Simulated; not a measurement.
# Cs2InAgBr6, PBE: a self-consistent calculation at fixed positions

Program: an electronic-structure code (development build), plane waves with its own PAW datasets. The cell is a known structure type with other elements put in, at an estimated volume. It was generated, and needn't be a real material.

## Input

Lengths are in Å, energies in eV and positions fractional. Keys for the starting density, mixing and convergence are left out.

```yaml
crystal:
  lattice:
    - [0.0, 5.46563, 5.46563]
    - [5.46563, 0.0, 5.46563]
    - [5.46563, 5.46563, 0.0]
  atoms:
    - { symbol: Cs, position: [0.25, 0.25, 0.25] }
    - { symbol: Cs, position: [0.75, 0.75, 0.75] }
    - { symbol: In, position: [0.0, 0.0, 0.0] }
    - { symbol: Ag, position: [0.5, 0.5, 0.5] }
    - { symbol: Br, position: [0.76021, 0.23979, 0.23979] }
    - { symbol: Br, position: [0.23979, 0.76021, 0.23979] }
    - { symbol: Br, position: [0.23979, 0.76021, 0.76021] }
    - { symbol: Br, position: [0.76021, 0.23979, 0.76021] }
    - { symbol: Br, position: [0.23979, 0.23979, 0.76021] }
    - { symbol: Br, position: [0.76021, 0.76021, 0.23979] }
kpoints:
  mp_grid: { grid: [3, 3, 3], shift: [0.0, 0.0, 0.0] }
magnetization:
  spin_polarized: false
scf:
  occupations: { method: fermi_dirac }
  lower_state_search: "off"
hamiltonian:
  pseudopotentials: { kind: paw }
  xc: pbe
basis:
  ecutwfc: 420
```

## Result

- Free energy: -41240.3364 eV per cell, -4124.0336 eV per atom (its zero depends on the PAW datasets)
- Energy extrapolated to zero smearing: -41240.3309 eV per cell
- Valence electrons: 92
- k-points at the start of the run: 4
- Spin: not polarised

Electrons near each atom are the smooth valence density's integral over a sphere (radii in Å: Cs 1.40, In 1.40, Ag 1.40, Br 1.40). The spheres may overlap, only waves up to 11 Å⁻¹ are summed, and the values aren't ionic charges.

| Atom | Electrons |
|---|---|
| Cs 1 | 6.68 |
| Cs 2 | 6.68 |
| In 3 | 11.46 |
| Ag 4 | 17.86 |
| Br 5 | 6.12 |
| Br 6 | 6.12 |
| Br 7 | 6.12 |
| Br 8 | 6.12 |
| Br 9 | 6.12 |
| Br 10 | 6.12 |

Long-wave Fourier components of the smooth valence density, as its integral over the cell times exp(-iG·r), in electrons:

| h k l | d, Å | Re | Im |
|---|---|---|---|
| 0 0 1 | 6.311 | -3.76 | 0.00 |
| 0 1 0 | 6.311 | -3.76 | 0.00 |
| 1 0 0 | 6.311 | -3.76 | 0.00 |
| 1 1 1 | 6.311 | -3.76 | 0.00 |
| 0 1 1 | 5.466 | 25.6 | 0.00 |
| 1 0 1 | 5.466 | 25.6 | 0.00 |
| 1 1 0 | 5.466 | 25.6 | 0.00 |
| 0 1 -1 | 3.865 | 24.3 | 0.00 |
| 1 0 -1 | 3.865 | 24.3 | 0.00 |
| 1 1 2 | 3.865 | 24.3 | 0.00 |
| 1 2 1 | 3.865 | 24.3 | 0.00 |
| 1 -1 0 | 3.865 | 24.3 | 0.00 |
| 2 1 1 | 3.865 | 24.3 | 0.00 |
| 0 1 2 | 3.296 | -5.83 | 0.00 |

This state isn't known to be the ground state.
